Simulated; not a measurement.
# SrAu5, a composed functional: a self-consistent calculation at fixed positions

Program: an electronic-structure code (development build), plane waves with its own PAW datasets. The cell is a known structure type with other elements put in, at an estimated volume, with no exact symmetry. It was generated, and needn't be a real material.

## Input

Lengths are in Å, energies in eV and positions fractional. Keys for the starting density, mixing and convergence are left out.

```yaml
crystal:
  lattice:
    - [2.81035545, 5.04064847, -0.13958565]
    - [-2.99504536, 5.14728016, -0.17368935]
    - [0.02797624, -0.14837209, 4.70459434]
  atoms:
    - { symbol: Sr, position: [0.984086, 0.009767, 0.979508] }
    - { symbol: Au, position: [0.40169, 0.309757, 0.030435] }
    - { symbol: Au, position: [0.600176, 0.716274, 0.938933] }
    - { symbol: Au, position: [0.535038, 0.49981, 0.494408] }
    - { symbol: Au, position: [0.472626, 0.022797, 0.564658] }
    - { symbol: Au, position: [0.015201, 0.482515, 0.517548] }
kpoints:
  mp_grid: { grid: [4, 4, 4], shift: [0.5, 0.5, 0.0] }
magnetization:
  spin_polarized: false
scf:
  occupations: { method: fermi_dirac }
  lower_state_search: "off"
hamiltonian:
  pseudopotentials: { kind: paw }
  xc: { exchange: r2scan, correlation: pbesol }
basis:
  ecutwfc: 500
```

## Result

- Free energy: -69450.5459 eV per cell, -11575.0910 eV per atom (its zero depends on the PAW datasets)
- Energy extrapolated to zero smearing: -69450.5179 eV per cell
- Valence electrons: 105
- k-points at the start of the run: 32
- Spin: not polarised

Electrons near each atom are the smooth valence density's integral over a sphere (radii in Å: Sr 1.40, Au 1.40). The spheres may overlap, only waves up to 11 Å⁻¹ are summed, and the values aren't ionic charges.

| Atom | Electrons |
|---|---|
| Sr 1 | 7.98 |
| Au 2 | 17.91 |
| Au 3 | 18.03 |
| Au 4 | 17.94 |
| Au 5 | 18.01 |
| Au 6 | 17.82 |

Long-wave Fourier components of the smooth valence density, as the integral over the cell of the density times exp(-iG·r), in electrons:

| h k l | d, Å | Re | Im |
|---|---|---|---|
| 0 1 0 | 5.119 | -18.1 | -3.77 |
| 1 1 0 | 5.084 | -19.5 | -2.97 |
| 1 0 0 | 4.963 | -34.0 | 0.10 |
| 0 0 1 | 4.698 | -8.71 | 11.0 |
| 1 1 -1 | 3.562 | 2.72 | 13.0 |
| 0 1 -1 | 3.533 | 18.7 | -2.03 |
| 1 0 -1 | 3.449 | -0.21 | 5.13 |
| 0 1 1 | 3.394 | 5.93 | 7.40 |
| 1 0 1 | 3.376 | -6.64 | -3.74 |
| 1 1 1 | 3.349 | 16.1 | -2.74 |
| 1 2 0 | 2.974 | 16.1 | 1.23 |
| 1 -1 0 | 2.901 | 11.3 | -1.64 |
| 2 1 0 | 2.882 | 12.1 | 6.84 |
| 1 2 -1 | 2.583 | 31.9 | -7.58 |

This state isn't known to be the ground state.
